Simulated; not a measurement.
# S4Tl2Ga2, PBE: a self-consistent calculation at fixed positions

Program: an electronic-structure code (development build), plane waves with its own PAW datasets. The cell is a known structure type with other elements put in, at an estimated volume. It was generated, and needn't be a real material.

## Input

Lengths are in Å, energies in eV and positions fractional. Keys for the starting density, mixing and convergence are left out.

```yaml
crystal:
  lattice:
    - [3.679201, 0.0, 0.0]
    - [-1.8396, 3.186284, 0.0]
    - [0.0, 0.0, 14.294128]
  atoms:
    - { symbol: S, position: [0.3333, 0.6667, 0.595] }
    - { symbol: S, position: [0.6666, 0.3333, 0.095] }
    - { symbol: S, position: [0.3333, 0.6667, 0.905] }
    - { symbol: S, position: [0.6667, 0.3334, 0.405] }
    - { symbol: Tl, position: [0.3333, 0.6667, 0.25] }
    - { symbol: Tl, position: [0.6666, 0.3333, 0.75] }
    - { symbol: Ga, position: [0.0, 0.0, 0.0] }
    - { symbol: Ga, position: [0.0, 0.0, 0.5] }
kpoints:
  mp_grid: { grid: [6, 6, 2], shift: [0.0, 0.0, 0.0] }
magnetization:
  spin_polarized: false
scf:
  occupations: { method: cold, width: 0.0229 }
  lower_state_search: "off"
hamiltonian:
  pseudopotentials: { kind: paw }
  xc: pbe
basis:
  ecutwfc: 420
```

## Result

- Free energy: -34066.2316 eV per cell, -4258.2789 eV per atom (its zero depends on the PAW datasets)
- Energy extrapolated to zero smearing: -34066.2315 eV per cell
- Valence electrons: 76
- k-points at the start of the run: 40
- Spin: not polarised

Electrons near each atom are the smooth valence density's integral over a sphere (radii in Å: S 1.32, Tl 1.40, Ga 1.40). The spheres may overlap, only waves up to 11 Å⁻¹ are summed, and the values aren't ionic charges.

| Atom | Electrons |
|---|---|
| S 1 | 5.32 |
| S 2 | 5.32 |
| S 3 | 5.32 |
| S 4 | 5.32 |
| Tl 5 | 11.21 |
| Tl 6 | 11.21 |
| Ga 7 | 11.93 |
| Ga 8 | 11.93 |

Long-wave Fourier components of the smooth valence density, as the integral over the cell of the density times exp(-iG·r), in electrons:

| h k l | d, Å | Re | Im |
|---|---|---|---|
| 0 0 2 | 7.147 | 8.84 | 0.00 |
| 0 0 4 | 3.574 | 25.9 | 0.00 |
| 0 1 0 | 3.186 | 5.37 | 0.00 |
| 1 0 0 | 3.186 | 5.36 | 0.00 |
| 1 -1 0 | 3.186 | 5.36 | 0.00 |
| 0 1 1 | 3.110 | 6.95 | 0.00 |
| 0 1 -1 | 3.110 | -6.95 | 0.00 |
| 1 0 1 | 3.110 | -6.95 | 0.00 |
| 1 0 -1 | 3.110 | 6.94 | 0.00 |
| 1 -1 1 | 3.110 | 6.95 | 0.00 |
| 1 -1 -1 | 3.110 | -6.95 | 0.00 |
| 0 1 2 | 2.910 | 22.6 | 0.00 |
| 0 1 -2 | 2.910 | 22.6 | 0.00 |
| 1 0 2 | 2.910 | 22.6 | 0.00 |

This state isn't known to be the ground state.
